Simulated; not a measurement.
# Ba2TmO6Si, PBEsol: a self-consistent calculation at fixed positions

Program: an electronic-structure code (development build), plane waves with its own PAW datasets. The cell is a known structure type with other elements put in, at an estimated volume. It was generated, and needn't be a real material.

## Input

Lengths are in Å, energies in eV and positions fractional. Keys for the starting density, mixing and convergence are left out.

```yaml
crystal:
  lattice:
    - [0.0, 4.083581, 4.083581]
    - [4.083581, 0.0, 4.083581]
    - [4.083581, 4.083581, 0.0]
  atoms:
    - { symbol: Ba, position: [0.25, 0.25, 0.25] }
    - { symbol: Ba, position: [0.75, 0.75, 0.75] }
    - { symbol: Tm, position: [0.5, 0.5, 0.5] }
    - { symbol: O, position: [0.75, 0.25, 0.25] }
    - { symbol: O, position: [0.25, 0.75, 0.25] }
    - { symbol: O, position: [0.25, 0.75, 0.75] }
    - { symbol: O, position: [0.75, 0.25, 0.75] }
    - { symbol: O, position: [0.25, 0.25, 0.75] }
    - { symbol: O, position: [0.75, 0.75, 0.25] }
    - { symbol: Si, position: [0.0, 0.0, 0.0] }
kpoints:
  mp_grid: { grid: [4, 4, 4], shift: [0.0, 0.0, 0.0] }
magnetization:
  spin_polarized: false
scf:
  occupations: { method: fermi_dirac }
  lower_state_search: "off"
hamiltonian:
  pseudopotentials: { kind: paw }
  xc: pbesol
basis:
  ecutwfc: 420
```

## Result

- Free energy: -28517.2408 eV per cell, -2851.7241 eV per atom (its zero depends on the PAW datasets)
- Energy extrapolated to zero smearing: -28517.0264 eV per cell
- Valence electrons: 83
- k-points at the start of the run: 8
- Spin: not polarised

Electrons near each atom are the smooth valence density's integral over a sphere (radii in Å: Ba 1.40, Tm 1.40, O 0.95, Si 1.40). The spheres may overlap, only waves up to 11 Å⁻¹ are summed, and the values aren't ionic charges.

| Atom | Electrons |
|---|---|
| Ba 1 | 7.39 |
| Ba 2 | 7.39 |
| Tm 3 | 21.88 |
| O 4 | 5.64 |
| O 5 | 5.64 |
| O 6 | 5.64 |
| O 7 | 5.64 |
| O 8 | 5.64 |
| O 9 | 5.64 |
| Si 10 | 3.61 |

Long-wave Fourier components of the smooth valence density, as its integral over the cell times exp(-iG·r), in electrons:

| h k l | d, Å | Re | Im |
|---|---|---|---|
| 0 0 1 | 4.715 | -17.0 | 0.00 |
| 0 1 0 | 4.715 | -17.0 | 0.00 |
| 1 0 0 | 4.715 | -17.0 | 0.00 |
| 1 1 1 | 4.715 | -17.0 | 0.00 |
| 0 1 1 | 4.084 | 19.5 | 0.00 |
| 1 0 1 | 4.084 | 19.5 | 0.00 |
| 1 1 0 | 4.084 | 19.5 | 0.00 |
| 0 1 -1 | 2.888 | 13.6 | 0.00 |
| 1 0 -1 | 2.888 | 13.6 | 0.00 |
| 1 1 2 | 2.888 | 13.6 | 0.00 |
| 1 2 1 | 2.888 | 13.6 | 0.00 |
| 1 -1 0 | 2.888 | 13.6 | 0.00 |
| 2 1 1 | 2.888 | 13.6 | 0.00 |
| 0 1 2 | 2.462 | -13.3 | 0.00 |

This state isn't known to be the ground state.
